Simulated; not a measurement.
# H2Ga2SrC, r2SCAN: a self-consistent calculation at fixed positions

Program: an electronic-structure code (development build), plane waves with its own PAW datasets. The cell is a crystal's, with a point defect. It was generated, and needn't be a real material.

## Input

Lengths are in Å, energies in eV and positions fractional. Keys for the starting density, mixing and convergence are left out.

```yaml
crystal:
  lattice:
    - [2.396787, 4.425846, -0.08564]
    - [-2.360984, 4.405174, -0.034492]
    - [-0.053364, -0.072364, 5.086563]
  atoms:
    - { symbol: H, position: [0.327151, 0.301201, 0.071338] }
    - { symbol: H, position: [0.666553, 0.692098, 0.909366] }
    - { symbol: Ga, position: [0.306667, 0.338013, 0.447048] }
    - { symbol: Ga, position: [0.657435, 0.693017, 0.536861] }
    - { symbol: Sr, position: [0.0143, 0.986544, 0.020631] }
    - { symbol: C, position: [0.018907, 0.824612, 0.511039] }
kpoints:
  mp_grid: { grid: [4, 4, 4], shift: [0.0, 0.5, 0.0] }
magnetization:
  spin_polarized: false
scf:
  occupations: { method: fermi_dirac }
  lower_state_search: "off"
hamiltonian:
  pseudopotentials: { kind: paw }
  xc: r2scan
total_charge: 1
basis:
  ecutwfc: 500
```

## Result

- Free energy: -11422.1292 eV per cell, -1903.6882 eV per atom (its zero depends on the PAW datasets)
- Energy extrapolated to zero smearing: -11422.0785 eV per cell
- Valence electrons: 41
- k-points at the start of the run: 32
- Spin: not polarised

Electrons near each atom are the smooth valence density's integral over a sphere (radii in Å: H 0.66, Ga 1.40, Sr 1.40, C 1.06). The spheres may overlap, only waves up to 11 Å⁻¹ are summed, and the values aren't ionic charges.

| Atom | Electrons |
|---|---|
| H 1 | 0.57 |
| H 2 | 0.58 |
| Ga 3 | 11.85 |
| Ga 4 | 11.68 |
| Sr 5 | 7.92 |
| C 6 | 3.34 |

Long-wave Fourier components of the smooth valence density, as its integral over the cell times exp(-iG·r), in electrons:

| h k l | d, Å | Re | Im |
|---|---|---|---|
| 0 0 1 | 5.084 | -16.0 | -1.66 |
| 1 1 0 | 4.414 | -5.70 | 2.42 |
| 1 0 0 | 4.202 | -0.82 | -2.07 |
| 0 1 0 | 4.174 | -1.99 | 4.21 |
| 1 1 -1 | 3.380 | 9.25 | -1.86 |
| 1 0 -1 | 3.291 | 15.5 | 1.16 |
| 1 1 1 | 3.288 | 18.3 | -1.74 |
| 0 1 1 | 3.235 | 5.78 | -2.62 |
| 0 1 -1 | 3.217 | 16.5 | -3.08 |
| 1 0 1 | 3.189 | 4.47 | -0.12 |
| 0 0 2 | 2.542 | 19.7 | 0.32 |
| 2 1 0 | 2.511 | 22.0 | 3.20 |
| 1 2 0 | 2.494 | 19.7 | 0.59 |
| 1 -1 0 | 2.378 | 20.3 | 1.20 |

This state isn't known to be the ground state.
